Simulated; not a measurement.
# O6B2Sc2, PBE: a self-consistent calculation at fixed positions

Program: an electronic-structure code (development build), plane waves with its own PAW datasets. The cell is disordered. It was generated, and needn't be a real material.

## Input

Lengths are in Å, energies in eV and positions fractional. Keys for the starting density, mixing and convergence are left out.

```yaml
crystal:
  lattice:
    - [3.685473, 0.732589, 1.440049]
    - [0.435004, 4.3639, -0.485851]
    - [-1.115186, -0.284619, 6.346521]
  atoms:
    - { symbol: O, position: [0.177349, 0.092122, 0.407918] }
    - { symbol: O, position: [0.721364, 0.37568, 0.793345] }
    - { symbol: O, position: [0.803586, 0.831665, 0.015122] }
    - { symbol: O, position: [0.938305, 0.884406, 0.609591] }
    - { symbol: O, position: [0.894111, 0.041003, 0.242353] }
    - { symbol: O, position: [0.078212, 0.601402, 0.769471] }
    - { symbol: B, position: [0.556572, 0.179828, 0.50451] }
    - { symbol: B, position: [0.551742, 0.625382, 0.614334] }
    - { symbol: Sc, position: [0.23326, 0.1126, 0.904844] }
    - { symbol: Sc, position: [0.492365, 0.541522, 0.228898] }
kpoints:
  mp_grid: { grid: [5, 4, 3], shift: [0.5, 0.0, 0.5] }
magnetization:
  spin_polarized: false
scf:
  occupations: { method: fermi_dirac }
  lower_state_search: "off"
hamiltonian:
  pseudopotentials: { kind: paw }
  xc: pbe
basis:
  ecutwfc: 420
```

## Result

- Free energy: -7972.1960 eV per cell, -797.2196 eV per atom (its zero depends on the PAW datasets)
- Energy extrapolated to zero smearing: -7972.0899 eV per cell
- Valence electrons: 64
- k-points at the start of the run: 31
- Spin: not polarised

Electrons near each atom are the smooth valence density's integral over a sphere (radii in Å: O 0.95, B 1.15, Sc 1.40). The spheres may overlap, only waves up to 11 Å⁻¹ are summed, and the values aren't ionic charges.

| Atom | Electrons |
|---|---|
| O 1 | 5.49 |
| O 2 | 5.51 |
| O 3 | 5.50 |
| O 4 | 5.39 |
| O 5 | 5.54 |
| O 6 | 5.46 |
| B 7 | 2.46 |
| B 8 | 2.47 |
| Sc 9 | 9.39 |
| Sc 10 | 9.36 |

Long-wave Fourier components of the smooth valence density, as the integral over the cell of the density times exp(-iG·r), in electrons:

| h k l | d, Å | Re | Im |
|---|---|---|---|
| 0 0 1 | 6.180 | 3.59 | 3.08 |
| 0 1 0 | 4.186 | 5.61 | -0.31 |
| 0 1 -1 | 3.889 | -1.05 | 2.89 |
| 1 0 0 | 3.806 | 5.67 | 1.03 |
| 1 0 1 | 3.645 | 0.09 | 8.72 |
| 1 1 0 | 3.295 | 7.81 | -0.64 |
| 0 1 1 | 3.156 | -1.19 | -2.43 |
| 0 0 2 | 3.090 | -7.84 | 4.92 |
| 1 0 -1 | 2.947 | -1.85 | -5.34 |
| 1 1 1 | 2.943 | -7.37 | -9.05 |
| 1 1 -1 | 2.874 | -3.18 | 7.04 |
| 0 1 -2 | 2.800 | 2.08 | -2.61 |
| 1 0 2 | 2.733 | 11.3 | -2.03 |
| 1 -1 1 | 2.589 | 11.2 | -10.6 |

This state isn't known to be the ground state.
